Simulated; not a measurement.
# N2Co2Lu2Br2O2, r2SCAN +U: a self-consistent calculation at fixed positions

Program: an electronic-structure code (development build), plane waves with its own PAW datasets. The cell is a stack of two films. It was generated, and needn't be a real material.

## Input

Lengths are in Å, energies in eV and positions fractional. Keys for the starting density, mixing and convergence are left out.

```yaml
crystal:
  lattice:
    - [3.480266, 0.000917, -0.002988]
    - [0.000917, 3.432768, 0.003188]
    - [-0.012525, 0.013366, 14.433636]
  atoms:
    - { symbol: "N", position: [0.711687, 0.123709, 0.055803] }
    - { symbol: "N", position: [0.211101, 0.598735, 0.190917] }
    - { symbol: Co, position: [0.226724, 0.638079, 0.061086], spin: 3.0 }
    - { symbol: Co, position: [0.721123, 0.15233, 0.182348], spin: -3.0 }
    - { symbol: Lu, position: [0.376207, 0.268885, 0.513557] }
    - { symbol: Lu, position: [0.838927, 0.812041, 0.708603] }
    - { symbol: Br, position: [0.881197, 0.747457, 0.376846] }
    - { symbol: Br, position: [0.358685, 0.292212, 0.852927] }
    - { symbol: O, position: [0.368877, 0.793381, 0.612061] }
    - { symbol: O, position: [0.83985, 0.286914, 0.61226] }
kpoints:
  mp_grid: { grid: [5, 5, 2], shift: [0.0, 0.5, 0.5] }
magnetization:
  spin_polarized: true
scf:
  occupations: { method: fermi_dirac }
hamiltonian:
  pseudopotentials: { kind: paw }
  xc: r2scan
  hubbard:
    projectors: all-electron-ortho-atomic
    sites: [{ species: Co, l: d, u_eff: 2.82 }]
total_charge: -1
basis:
  ecutwfc: 500
```

## Result

- Free energy: -47235.1278 eV per cell, -4723.5128 eV per atom (its zero depends on the PAW datasets)
- Energy extrapolated to zero smearing: -47235.0782 eV per cell
- Valence electrons: 121
- k-points at the start of the run: 25
- Spin: collinear
- Total spin moment of the cell: about 0.2 μB

Electrons near each atom are the smooth valence density's integral over a sphere (radii in Å: N 1.02, Co 1.39, Lu 1.40, Br 1.40, O 0.95). The spheres may overlap, only waves up to 11 Å⁻¹ are summed, and the values aren't ionic charges. The spin moments are the program's own, from other spheres that don't overlap.

| Atom | Electrons | Spin moment, μB |
|---|---|---|
| N 1 | 4.69 | -0.23 |
| N 2 | 4.67 | 0.31 |
| Co 3 | 16.24 | 2.30 |
| Co 4 | 16.38 | -2.22 |
| Lu 5 | 23.04 | 0.00 |
| Lu 6 | 23.08 | 0.00 |
| Br 7 | 6.13 | 0.00 |
| Br 8 | 6.13 | 0.00 |
| O 9 | 5.82 | 0.00 |
| O 10 | 5.82 | 0.00 |

Long-wave Fourier components of the smooth valence density, as its integral over the cell times exp(-iG·r), in electrons:

| h k l | d, Å | Re | Im |
|---|---|---|---|
| 0 0 1 | 14.434 | -11.6 | 6.22 |
| 0 0 2 | 7.217 | 4.16 | -44.4 |
| 0 0 3 | 4.811 | -11.0 | -13.0 |
| 0 0 4 | 3.608 | 10.5 | 4.89 |
| 1 0 0 | 3.480 | -4.17 | 2.84 |
| 0 1 0 | 3.433 | 2.69 | -2.38 |
| 1 0 -1 | 3.385 | 13.9 | -4.65 |
| 1 0 1 | 3.382 | 2.41 | 5.65 |
| 0 1 1 | 3.341 | -18.0 | 16.6 |
| 0 1 -1 | 3.338 | 10.9 | 8.09 |
| 1 0 -2 | 3.137 | -25.0 | -35.3 |
| 1 0 2 | 3.133 | -11.8 | -37.3 |
| 0 1 2 | 3.102 | -10.5 | -23.4 |
| 0 1 -2 | 3.098 | -17.6 | -16.5 |

This state isn't known to be the ground state.
